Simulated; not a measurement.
# SnRuMn, r2SCAN: a self-consistent calculation at fixed positions

Program: an electronic-structure code (development build), plane waves with its own PAW datasets. The cell is a known structure type with other elements put in, then strained and with its atoms displaced. It was generated, and needn't be a real material.

## Input

Lengths are in Å, energies in eV and positions fractional. Keys for the starting density, mixing and convergence are left out.

```yaml
crystal:
  lattice:
    - [-0.015339, 2.978534, 3.020037]
    - [3.01183, -0.014426, 3.019124]
    - [2.993472, 2.959262, 0.003933]
  atoms:
    - { symbol: Sn, position: [0.028545, 0.005977, 0.869765] }
    - { symbol: Ru, position: [0.242336, 0.270372, 0.159961] }
    - { symbol: Mn, position: [0.452892, 0.491891, 0.535848] }
kpoints:
  mp_grid: { grid: [5, 5, 5], shift: [0.0, 0.0, 0.5] }
magnetization:
  spin_polarized: false
scf:
  occupations: { method: gaussian, width: 0.0597 }
  lower_state_search: "off"
hamiltonian:
  pseudopotentials: { kind: paw }
  xc: r2scan
basis:
  ecutwfc: 500
```

## Result

- Free energy: -15830.8242 eV per cell, -5276.9414 eV per atom (its zero depends on the PAW datasets)
- Energy extrapolated to zero smearing: -15830.8185 eV per cell
- Valence electrons: 45
- k-points at the start of the run: 63
- Spin: not polarised

Electrons near each atom are the smooth valence density's integral over a sphere (radii in Å: Sn 1.40, Ru 1.40, Mn 1.40). The spheres may overlap, only waves up to 11 Å⁻¹ are summed, and the values aren't ionic charges.

| Atom | Electrons |
|---|---|
| Sn 1 | 12.61 |
| Ru 2 | 15.58 |
| Mn 3 | 14.79 |

Long-wave Fourier components of the smooth valence density, as its integral over the cell times exp(-iG·r), in electrons:

| h k l | d, Å | Re | Im |
|---|---|---|---|
| 1 0 0 | 3.479 | -1.24 | -15.8 |
| 0 1 0 | 3.478 | -3.52 | -11.7 |
| 1 1 1 | 3.455 | -8.72 | 13.4 |
| 0 0 1 | 3.449 | 1.09 | 0.05 |
| 1 1 0 | 3.018 | 8.07 | 2.60 |
| 0 1 1 | 3.010 | 7.23 | -0.24 |
| 1 0 1 | 2.976 | 8.95 | -0.04 |
| 1 2 1 | 2.132 | 18.6 | 6.61 |
| 1 0 -1 | 2.130 | 15.5 | -3.92 |
| 1 -1 0 | 2.128 | 19.5 | 2.24 |
| 2 1 1 | 2.121 | 17.9 | 8.74 |
| 0 1 -1 | 2.117 | 16.1 | -6.08 |
| 1 1 2 | 2.104 | 11.7 | 10.1 |
| 0 2 1 | 1.820 | -4.79 | 8.40 |

This state isn't known to be the ground state.
